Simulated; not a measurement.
# Eu4Se8Ge2, r2SCAN: a self-consistent calculation at fixed positions

Program: an electronic-structure code (development build), plane waves with its own PAW datasets. The cell matches entry 7222580 of the Crystallography Open Database, at 0.969 times its volume per atom.

## Input

Lengths are in Å, energies in eV and positions fractional. Keys for the starting density, mixing and convergence are left out.

```yaml
crystal:
  lattice:
    - [6.89145706, 0.0, 0.0]
    - [0.0, 6.98120838, 0.0]
    - [-2.5852043, 0.0, 7.90010561]
  atoms:
    - { symbol: Eu, position: [0.72384, 0.2231, 0.05514] }
    - { symbol: Eu, position: [0.27616, 0.7231, 0.94486] }
    - { symbol: Eu, position: [0.75544, 0.2138, 0.56422] }
    - { symbol: Eu, position: [0.24456, 0.7138, 0.43578] }
    - { symbol: Se, position: [0.0807, 0.2748, 0.382] }
    - { symbol: Se, position: [0.9193, 0.7748, 0.618] }
    - { symbol: Se, position: [0.0895, 0.2885, 0.9136] }
    - { symbol: Se, position: [0.9105, 0.7885, 0.0864] }
    - { symbol: Se, position: [0.5175, 0.491, 0.2636] }
    - { symbol: Se, position: [0.4825, 0.991, 0.7364] }
    - { symbol: Ge, position: [0.2725, 0.25, 0.1968] }
    - { symbol: Ge, position: [0.7275, 0.75, 0.8032] }
    - { symbol: Se, position: [0.4795, 0.9801, 0.2524] }
    - { symbol: Se, position: [0.5205, 0.4801, 0.7476] }
kpoints:
  mp_grid: { grid: [3, 3, 3], shift: [0.0, 0.5, 0.0] }
magnetization:
  spin_polarized: false
scf:
  occupations: { method: fermi_dirac, width: 0.0232 }
  lower_state_search: standard
hamiltonian:
  pseudopotentials: { kind: paw }
  xc: r2scan
basis:
  ecutwfc: 500
```

## Result

- Free energy: -87540.6089 eV per cell, -6252.9006 eV per atom (its zero depends on the PAW datasets)
- Energy extrapolated to zero smearing: -87540.5635 eV per cell
- Valence electrons: 224
- k-points at the start of the run: 10
- Spin: not polarised

Electrons near each atom are the smooth valence density's integral over a sphere (radii in Å: Eu 1.40, Se 1.40, Ge 1.40). The spheres may overlap, only waves up to 11 Å⁻¹ are summed, and the values aren't ionic charges.

| Atom | Electrons |
|---|---|
| Eu 1 | 14.71 |
| Eu 2 | 14.71 |
| Eu 3 | 14.72 |
| Eu 4 | 14.72 |
| Se 5 | 15.14 |
| Se 6 | 15.14 |
| Se 7 | 15.11 |
| Se 8 | 15.11 |
| Se 9 | 15.17 |
| Se 10 | 15.17 |
| Ge 11 | 13.31 |
| Ge 12 | 13.31 |
| Se 13 | 15.17 |
| Se 14 | 15.17 |

Long-wave Fourier components of the smooth valence density, as the integral over the cell of the density times exp(-iG·r), in electrons:

| h k l | d, Å | Re | Im |
|---|---|---|---|
| 0 0 1 | 7.900 | 9.76 | 0.00 |
| 1 0 0 | 6.550 | -15.0 | 0.00 |
| 1 0 -1 | 6.051 | 25.7 | 0.00 |
| 0 1 1 | 5.231 | -24.1 | 0.41 |
| 0 1 -1 | 5.231 | 24.1 | -0.41 |
| 1 1 0 | 4.777 | 0.93 | 9.27 |
| 1 -1 0 | 4.777 | -0.93 | 9.27 |
| 1 1 -1 | 4.572 | -8.05 | 0.57 |
| 1 -1 -1 | 4.572 | 8.05 | 0.57 |
| 1 0 1 | 4.413 | -25.4 | 0.00 |
| 1 0 -2 | 3.973 | 19.7 | 0.00 |
| 0 0 2 | 3.950 | -19.0 | 0.00 |
| 1 1 1 | 3.730 | -9.93 | 0.33 |
| 1 -1 1 | 3.730 | 9.93 | 0.33 |

This state isn't known to be the ground state. Spin polarisation was switched off, and a magnetic state may lie much lower.
